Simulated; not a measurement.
# BeTl3, r2SCAN: a self-consistent calculation at fixed positions

Program: an electronic-structure code (development build), plane waves with its own PAW datasets. The cell is a known structure type with other elements put in, at an estimated volume. It was generated, and needn't be a real material.

## Input

Lengths are in Å, energies in eV and positions fractional. Keys for the starting density, mixing and convergence are left out.

```yaml
crystal:
  lattice:
    - [4.424315, 0.0, 0.0]
    - [0.0, 4.424315, 0.0]
    - [0.0, 0.0, 4.424315]
  atoms:
    - { symbol: Be, position: [0.0, 0.0, 0.0] }
    - { symbol: Tl, position: [0.0, 0.5, 0.5] }
    - { symbol: Tl, position: [0.5, 0.0, 0.5] }
    - { symbol: Tl, position: [0.5, 0.5, 0.0] }
kpoints:
  mp_grid: { grid: [4, 4, 4], shift: [0.5, 0.5, 0.5] }
magnetization:
  spin_polarized: false
scf:
  occupations: { method: gaussian, width: 0.1806 }
  lower_state_search: "off"
hamiltonian:
  pseudopotentials: { kind: paw }
  xc: r2scan
basis:
  ecutwfc: 500
```

## Result

- Free energy: -34466.2846 eV per cell, -8616.5711 eV per atom (its zero depends on the PAW datasets)
- Energy extrapolated to zero smearing: -34466.2544 eV per cell
- Valence electrons: 41
- k-points at the start of the run: 4
- Spin: not polarised

Electrons near each atom are the smooth valence density's integral over a sphere (radii in Å: Be 1.31, Tl 1.40). The spheres may overlap, only waves up to 11 Å⁻¹ are summed, and the values aren't ionic charges.

| Atom | Electrons |
|---|---|
| Be 1 | 1.27 |
| Tl 2 | 11.38 |
| Tl 3 | 11.38 |
| Tl 4 | 11.38 |

Long-wave Fourier components of the smooth valence density, as its integral over the cell times exp(-iG·r), in electrons:

| h k l | d, Å | Re | Im |
|---|---|---|---|
| 0 0 1 | 4.424 | -8.41 | 0.00 |
| 0 1 0 | 4.424 | -8.41 | 0.00 |
| 1 0 0 | 4.424 | -8.41 | 0.00 |
| 0 1 1 | 3.128 | -6.76 | 0.00 |
| 0 1 -1 | 3.128 | -6.76 | 0.00 |
| 1 0 1 | 3.128 | -6.76 | 0.00 |
| 1 0 -1 | 3.128 | -6.76 | 0.00 |
| 1 1 0 | 3.128 | -6.76 | 0.00 |
| 1 -1 0 | 3.128 | -6.76 | 0.00 |
| 1 1 1 | 2.554 | 17.2 | 0.00 |
| 1 1 -1 | 2.554 | 17.2 | 0.00 |
| 1 -1 1 | 2.554 | 17.2 | 0.00 |
| 1 -1 -1 | 2.554 | 17.2 | 0.00 |
| 0 0 2 | 2.212 | 13.7 | 0.00 |

This state isn't known to be the ground state.
